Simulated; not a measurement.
# Al4Li4O8, PBE: a self-consistent calculation at fixed positions

Program: an electronic-structure code (development build), plane waves with its own PAW datasets. The cell is a slab in vacuum. It was generated, and needn't be a real material.

## Input

Lengths are in Å, energies in eV and positions fractional. Keys for the starting density, mixing and convergence are left out.

```yaml
crystal:
  lattice:
    - [6.232435, 0.0, 0.0]
    - [0.010936, 5.124203, 0.0]
    - [0.0, 0.0, 20.4036476]
  atoms:
    - { symbol: Al, position: [0.004672, 0.186041, 0.5392034] }
    - { symbol: Al, position: [0.24521, 0.319339, 0.42160164] }
    - { symbol: Al, position: [0.48769, 0.809144, 0.45636232] }
    - { symbol: Al, position: [0.74563, 0.694387, 0.57125016] }
    - { symbol: Li, position: [0.019649, 0.813263, 0.45337804] }
    - { symbol: Li, position: [0.239474, 0.694388, 0.57267452] }
    - { symbol: Li, position: [0.501732, 0.213315, 0.54629152] }
    - { symbol: Li, position: [0.751841, 0.30886, 0.42261643] }
    - { symbol: O, position: [0.030343, 0.224455, 0.4561872] }
    - { symbol: O, position: [0.28284, 0.667323, 0.43046802] }
    - { symbol: O, position: [0.514617, 0.798737, 0.54235033] }
    - { symbol: O, position: [0.755806, 0.331709, 0.57282326] }
    - { symbol: O, position: [0.732014, 0.699922, 0.41659218] }
    - { symbol: O, position: [0.471599, 0.170342, 0.44311] }
    - { symbol: O, position: [0.226109, 0.320318, 0.58340782] }
    - { symbol: O, position: [0.980282, 0.84615, 0.55059686] }
kpoints:
  mp_grid: { grid: [3, 4, 1], shift: [0.5, 0.0, 0.0] }
magnetization:
  spin_polarized: false
scf:
  occupations: { method: fermi_dirac }
  lower_state_search: "off"
hamiltonian:
  pseudopotentials: { kind: paw }
  xc: pbe
efield:
  axis: 3
  dipole_correction: true
  amplitude: 0.237
basis:
  ecutwfc: 420
```

## Result

- Free energy: -7523.9577 eV per cell, -470.2474 eV per atom (its zero depends on the PAW datasets)
- Energy extrapolated to zero smearing: -7523.9563 eV per cell
- Valence electrons: 72
- k-points at the start of the run: 7
- Spin: not polarised

Electrons near each atom are the smooth valence density's integral over a sphere (radii in Å: Al 1.40, Li 1.40, O 0.95). The spheres may overlap, only waves up to 11 Å⁻¹ are summed, and the values aren't ionic charges.

| Atom | Electrons |
|---|---|
| Al 1 | 4.32 |
| Al 2 | 4.54 |
| Al 3 | 4.87 |
| Al 4 | 3.96 |
| Li 5 | 3.62 |
| Li 6 | 3.69 |
| Li 7 | 3.78 |
| Li 8 | 3.37 |
| O 9 | 5.95 |
| O 10 | 5.92 |
| O 11 | 5.90 |
| O 12 | 5.75 |
| O 13 | 5.65 |
| O 14 | 5.84 |
| O 15 | 5.67 |
| O 16 | 5.88 |

Long-wave Fourier components of the smooth valence density, as its integral over the cell times exp(-iG·r), in electrons:

| h k l | d, Å | Re | Im |
|---|---|---|---|
| 0 0 1 | 20.404 | -65.6 | -0.45 |
| 0 0 2 | 10.202 | 48.1 | 0.70 |
| 0 0 3 | 6.801 | -24.5 | -0.65 |
| 1 0 0 | 6.232 | -0.68 | -1.17 |
| 1 0 1 | 5.961 | 1.25 | 2.86 |
| 1 0 -1 | 5.961 | -0.15 | -0.52 |
| 1 0 2 | 5.319 | -0.94 | -3.82 |
| 1 0 -2 | 5.319 | 0.54 | 1.52 |
| 0 1 0 | 5.124 | -1.59 | -0.30 |
| 0 0 4 | 5.101 | 0.71 | 0.35 |
| 0 1 1 | 4.970 | 3.43 | -0.01 |
| 0 1 -1 | 4.970 | -2.04 | 0.30 |
| 1 0 3 | 4.595 | -0.49 | 3.56 |
| 1 0 -3 | 4.595 | -0.03 | -1.45 |

This state isn't known to be the ground state.
